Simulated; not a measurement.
# Al2S8P2, a composed functional: a self-consistent calculation at fixed positions

Program: an electronic-structure code (development build), plane waves with its own PAW datasets. The cell is a known structure type with other elements put in, at an estimated volume, with no exact symmetry. It was generated, and needn't be a real material.

## Input

Lengths are in Å, energies in eV and positions fractional. Keys for the starting density, mixing and convergence are left out.

```yaml
crystal:
  lattice:
    - [5.46623668, 0.01700732, 0.00974151]
    - [0.01718866, 5.54916227, -0.00479712]
    - [0.01571486, -0.00765655, 8.79353166]
  atoms:
    - { symbol: Al, position: [0.457645, 0.978165, 0.509307] }
    - { symbol: S, position: [0.19158, 0.266619, 0.12805] }
    - { symbol: S, position: [0.840688, 0.744143, 0.120867] }
    - { symbol: S, position: [0.197457, 0.724438, 0.847074] }
    - { symbol: S, position: [0.8229, 0.223795, 0.892079] }
    - { symbol: Al, position: [0.026105, 0.013345, 0.9773] }
    - { symbol: S, position: [0.737118, 0.760979, 0.609218] }
    - { symbol: S, position: [0.249372, 0.212607, 0.633331] }
    - { symbol: S, position: [0.792685, 0.225932, 0.373292] }
    - { symbol: S, position: [0.220376, 0.803825, 0.372244] }
    - { symbol: P, position: [0.029291, 0.53001, 0.019792] }
    - { symbol: P, position: [0.967515, 0.014688, 0.514686] }
kpoints:
  mp_grid: { grid: [4, 3, 2], shift: [0.5, 0.5, 0.5] }
magnetization:
  spin_polarized: false
scf:
  occupations: { method: fermi_dirac, width: 0.0836 }
  lower_state_search: "off"
hamiltonian:
  pseudopotentials: { kind: paw }
  xc: { exchange: r2scan, correlation: pbe }
basis:
  ecutwfc: 500
```

## Result

- Free energy: -9848.9560 eV per cell, -820.7463 eV per atom (its zero depends on the PAW datasets)
- Energy extrapolated to zero smearing: -9848.9560 eV per cell
- Valence electrons: 64
- k-points at the start of the run: 12
- Spin: not polarised

Electrons near each atom are the smooth valence density's integral over a sphere (radii in Å: Al 1.40, S 1.32, P 1.39). The spheres may overlap, only waves up to 11 Å⁻¹ are summed, and the values aren't ionic charges.

| Atom | Electrons |
|---|---|
| Al 1 | 3.15 |
| S 2 | 5.73 |
| S 3 | 5.88 |
| S 4 | 5.55 |
| S 5 | 5.71 |
| Al 6 | 3.71 |
| S 7 | 5.55 |
| S 8 | 5.54 |
| S 9 | 5.54 |
| S 10 | 5.58 |
| P 11 | 5.91 |
| P 12 | 5.42 |

Long-wave Fourier components of the smooth valence density, as the integral over the cell of the density times exp(-iG·r), in electrons:

| h k l | d, Å | Re | Im |
|---|---|---|---|
| 0 0 1 | 8.793 | -0.37 | 0.27 |
| 0 1 0 | 5.549 | 6.61 | 0.18 |
| 1 0 0 | 5.466 | 16.5 | -1.41 |
| 0 1 -1 | 4.697 | -8.07 | -1.39 |
| 0 1 1 | 4.689 | -9.21 | 0.07 |
| 1 0 1 | 4.650 | 7.42 | -2.71 |
| 1 0 -1 | 4.635 | 5.94 | 1.12 |
| 0 0 2 | 4.397 | 8.18 | -0.94 |
| 1 1 0 | 3.906 | 0.31 | 0.22 |
| 1 -1 0 | 3.882 | 0.17 | 1.04 |
| 1 1 1 | 3.572 | -2.49 | 2.70 |
| 1 1 -1 | 3.568 | -2.48 | 2.72 |
| 1 -1 1 | 3.556 | -4.11 | 1.45 |
| 1 -1 -1 | 3.546 | -2.03 | -0.14 |

This state isn't known to be the ground state.
